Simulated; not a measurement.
# CdCoNa2S4, r2SCAN: a self-consistent calculation at fixed positions

Program: an electronic-structure code (development build), plane waves with its own PAW datasets. The cell is a known structure type with other elements put in, then strained and with its atoms displaced. It was generated, and needn't be a real material.

## Input

Lengths are in Å, energies in eV and positions fractional. Keys for the starting density, mixing and convergence are left out.

```yaml
crystal:
  lattice:
    - [4.546945, 4.632329, 0.005727]
    - [4.423259, -4.510468, -6.8e-05]
    - [4.489113, 0.058148, -4.623375]
  atoms:
    - { symbol: Cd, position: [0.014376, 0.998854, 0.501526] }
    - { symbol: Co, position: [0.232107, 0.681402, 0.048021] }
    - { symbol: Na, position: [0.833013, 0.268026, 0.981997] }
    - { symbol: Na, position: [0.622, 0.47946, 0.437818] }
    - { symbol: S, position: [0.646057, 0.854576, 0.975489] }
    - { symbol: S, position: [0.160521, 0.376281, 0.023923] }
    - { symbol: S, position: [0.286203, 0.086176, 0.559778] }
    - { symbol: S, position: [0.867696, 0.664624, 0.464396] }
kpoints:
  mp_grid: { grid: [4, 4, 4], shift: [0.5, 0.0, 0.0] }
magnetization:
  spin_polarized: false
scf:
  occupations: { method: fermi_dirac }
  lower_state_search: "off"
hamiltonian:
  pseudopotentials: { kind: paw }
  xc: r2scan
basis:
  ecutwfc: 500
```

## Result

- Free energy: -20000.4164 eV per cell, -2500.0521 eV per atom (its zero depends on the PAW datasets)
- Energy extrapolated to zero smearing: -20000.2940 eV per cell
- Valence electrons: 79
- k-points at the start of the run: 32
- Spin: not polarised

Electrons near each atom are the smooth valence density's integral over a sphere (radii in Å: Cd 1.40, Co 1.39, Na 1.40, S 1.32). The spheres may overlap, only waves up to 11 Å⁻¹ are summed, and the values aren't ionic charges.

| Atom | Electrons |
|---|---|
| Cd 1 | 19.20 |
| Co 2 | 16.31 |
| Na 3 | 8.31 |
| Na 4 | 8.68 |
| S 5 | 5.22 |
| S 6 | 5.45 |
| S 7 | 5.43 |
| S 8 | 5.34 |

Long-wave Fourier components of the smooth valence density, as its integral over the cell times exp(-iG·r), in electrons:

| h k l | d, Å | Re | Im |
|---|---|---|---|
| 1 0 0 | 5.315 | 18.8 | -5.59 |
| 1 0 1 | 5.311 | -10.7 | -10.0 |
| 0 1 1 | 5.219 | -13.3 | 12.7 |
| 0 1 0 | 5.214 | 3.33 | 7.12 |
| 0 0 1 | 4.626 | -1.78 | -5.60 |
| 1 -1 0 | 4.570 | 4.89 | 0.14 |
| 1 1 1 | 4.484 | -2.96 | 5.93 |
| 1 -1 -1 | 3.253 | -35.6 | 22.6 |
| 1 -1 1 | 3.249 | -37.0 | 25.7 |
| 2 0 1 | 3.245 | -32.7 | 4.79 |
| 1 1 2 | 3.220 | 28.7 | -4.17 |
| 1 1 0 | 3.219 | 25.1 | -3.44 |
| 0 2 1 | 3.158 | -37.0 | 0.81 |
| 1 0 -1 | 2.786 | -3.25 | -9.44 |

This state isn't known to be the ground state.
